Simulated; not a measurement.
# Cd2Ni4Si2S8, PBE: a self-consistent calculation at fixed positions

Program: an electronic-structure code (development build), plane waves with its own PAW datasets. The cell is a known structure type with other elements put in, then strained and with its atoms displaced. It was generated, and needn't be a real material.

## Input

Lengths are in Å, energies in eV and positions fractional. Keys for the starting density, mixing and convergence are left out.

```yaml
crystal:
  lattice:
    - [7.326535, -0.00902, -0.01208]
    - [-0.007683, 6.277038, -0.000246]
    - [-0.009922, -0.000238, 6.057946]
  atoms:
    - { symbol: Cd, position: [0.015024, 0.333526, 0.841588] }
    - { symbol: Cd, position: [0.485294, 0.62412, 0.35496] }
    - { symbol: Ni, position: [0.261355, 0.161313, 0.381736] }
    - { symbol: Ni, position: [0.267786, 0.807517, 0.855715] }
    - { symbol: Ni, position: [0.746304, 0.200486, 0.369855] }
    - { symbol: Ni, position: [0.716824, 0.822992, 0.854227] }
    - { symbol: Si, position: [0.006013, 0.662676, 0.35958] }
    - { symbol: Si, position: [0.494721, 0.324615, 0.906429] }
    - { symbol: S, position: [0.005498, 0.354572, 0.458764] }
    - { symbol: S, position: [0.517174, 0.624502, 0.991995] }
    - { symbol: S, position: [0.000411, 0.677446, 0.029572] }
    - { symbol: S, position: [0.527979, 0.322131, 0.510289] }
    - { symbol: S, position: [0.245167, 0.193122, 0.003661] }
    - { symbol: S, position: [0.220728, 0.813163, 0.471176] }
    - { symbol: S, position: [0.708901, 0.115303, 0.983702] }
    - { symbol: S, position: [0.826571, 0.866902, 0.491019] }
kpoints:
  mp_grid: { grid: [3, 3, 3], shift: [0.0, 0.0, 0.5] }
magnetization:
  spin_polarized: false
scf:
  occupations: { method: fermi_dirac }
  lower_state_search: "off"
hamiltonian:
  pseudopotentials: { kind: paw }
  xc: pbe
basis:
  ecutwfc: 420
```

## Result

- Free energy: -48356.5082 eV per cell, -3022.2818 eV per atom (its zero depends on the PAW datasets)
- Energy extrapolated to zero smearing: -48356.2594 eV per cell
- Valence electrons: 168
- k-points at the start of the run: 14
- Spin: not polarised

Electrons near each atom are the smooth valence density's integral over a sphere (radii in Å: Cd 1.40, Ni 1.38, Si 1.40, S 1.32). The spheres may overlap, only waves up to 11 Å⁻¹ are summed, and the values aren't ionic charges.

| Atom | Electrons |
|---|---|
| Cd 1 | 19.13 |
| Cd 2 | 19.27 |
| Ni 3 | 17.72 |
| Ni 4 | 17.46 |
| Ni 5 | 18.13 |
| Ni 6 | 18.09 |
| Si 7 | 4.98 |
| Si 8 | 4.25 |
| S 9 | 5.78 |
| S 10 | 5.99 |
| S 11 | 5.64 |
| S 12 | 5.93 |
| S 13 | 5.77 |
| S 14 | 5.78 |
| S 15 | 5.75 |
| S 16 | 5.60 |

Long-wave Fourier components of the smooth valence density, as its integral over the cell times exp(-iG·r), in electrons:

| h k l | d, Å | Re | Im |
|---|---|---|---|
| 1 0 0 | 7.327 | -4.72 | -3.25 |
| 0 1 0 | 6.277 | 2.52 | -2.56 |
| 0 0 1 | 6.058 | -3.80 | 0.77 |
| 1 -1 0 | 4.773 | -0.50 | 22.9 |
| 1 1 0 | 4.761 | 4.04 | -19.4 |
| 1 0 -1 | 4.676 | 10.3 | -17.6 |
| 1 0 1 | 4.661 | 10.0 | 18.8 |
| 0 1 -1 | 4.359 | 18.7 | 16.1 |
| 0 1 1 | 4.359 | -17.6 | 24.0 |
| 1 -1 -1 | 3.753 | 3.27 | 19.3 |
| 1 1 -1 | 3.747 | -18.4 | 15.9 |
| 1 -1 1 | 3.745 | -17.2 | -2.20 |
| 1 1 1 | 3.739 | -10.6 | -18.5 |
| 2 0 0 | 3.663 | -22.8 | -3.94 |

This state isn't known to be the ground state.
